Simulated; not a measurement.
# CsCrP2C7, a composed functional: a self-consistent calculation at fixed positions

Program: an electronic-structure code (development build), plane waves with its own PAW datasets. The cell is a known structure type with other elements put in, at an estimated volume. It was generated, and needn't be a real material.

## Input

Lengths are in Å, energies in eV and positions fractional. Keys for the starting density, mixing and convergence are left out.

```yaml
crystal:
  lattice:
    - [3.599454, 4.001624, 0.0]
    - [3.599454, -4.001624, 0.0]
    - [0.745746, 0.0, -5.610045]
  atoms:
    - { symbol: Cs, position: [0.89716, 0.10284, 0.0] }
    - { symbol: Cr, position: [0.48837, 0.51163, 0.5] }
    - { symbol: P, position: [0.94007, 0.66113, 0.5753] }
    - { symbol: P, position: [0.33887, 0.05993, 0.4247] }
    - { symbol: C, position: [0.67587, 0.64289, 0.7663] }
    - { symbol: C, position: [0.35711, 0.32413, 0.2337] }
    - { symbol: C, position: [0.84387, 0.52393, 0.3352] }
    - { symbol: C, position: [0.47607, 0.15613, 0.6648] }
    - { symbol: C, position: [0.17438, 0.54942, 0.7166] }
    - { symbol: C, position: [0.45058, 0.82562, 0.2834] }
    - { symbol: C, position: [0.0073, 0.9927, 0.5] }
kpoints:
  mp_grid: { grid: [4, 4, 3], shift: [0.5, 0.5, 0.0] }
magnetization:
  spin_polarized: false
scf:
  occupations: { method: cold, width: 0.0955 }
  lower_state_search: "off"
hamiltonian:
  pseudopotentials: { kind: paw }
  xc: { exchange: { b88: 0.15, pbe: 0.85 }, correlation: pbe }
basis:
  ecutwfc: 420
```

## Result

- Free energy: -12298.3029 eV per cell, -1118.0275 eV per atom (its zero depends on the PAW datasets)
- Energy extrapolated to zero smearing: -12298.3012 eV per cell
- Valence electrons: 61
- k-points at the start of the run: 16
- Spin: not polarised

Electrons near each atom are the smooth valence density's integral over a sphere (radii in Å: Cs 1.40, Cr 1.40, P 1.39, C 1.06). The spheres may overlap, only waves up to 11 Å⁻¹ are summed, and the values aren't ionic charges.

| Atom | Electrons |
|---|---|
| Cs 1 | 6.73 |
| Cr 2 | 14.31 |
| P 3 | 6.72 |
| P 4 | 6.72 |
| C 5 | 3.65 |
| C 6 | 3.65 |
| C 7 | 3.64 |
| C 8 | 3.64 |
| C 9 | 3.68 |
| C 10 | 3.68 |
| C 11 | 3.80 |

Long-wave Fourier components of the smooth valence density, as its integral over the cell times exp(-iG·r), in electrons:

| h k l | d, Å | Re | Im |
|---|---|---|---|
| 0 0 1 | 5.610 | -19.8 | 0.00 |
| 0 1 0 | 5.326 | -9.15 | 0.41 |
| 1 0 0 | 5.326 | -9.15 | -0.41 |
| 0 1 1 | 4.068 | 9.09 | -7.11 |
| 1 0 1 | 4.068 | 9.09 | 7.11 |
| 1 -1 0 | 4.002 | 13.2 | -1.71 |
| 0 1 -1 | 3.686 | 12.7 | -2.02 |
| 1 0 -1 | 3.686 | 12.7 | 2.02 |
| 1 1 0 | 3.568 | 6.60 | 0.00 |
| 1 -1 1 | 3.258 | -8.31 | 7.17 |
| 1 -1 -1 | 3.258 | -8.31 | 7.17 |
| 1 1 1 | 3.208 | -8.95 | 0.00 |
| 1 1 -1 | 2.846 | -1.00 | 0.00 |
| 0 0 2 | 2.805 | 5.42 | 0.00 |

This state isn't known to be the ground state.
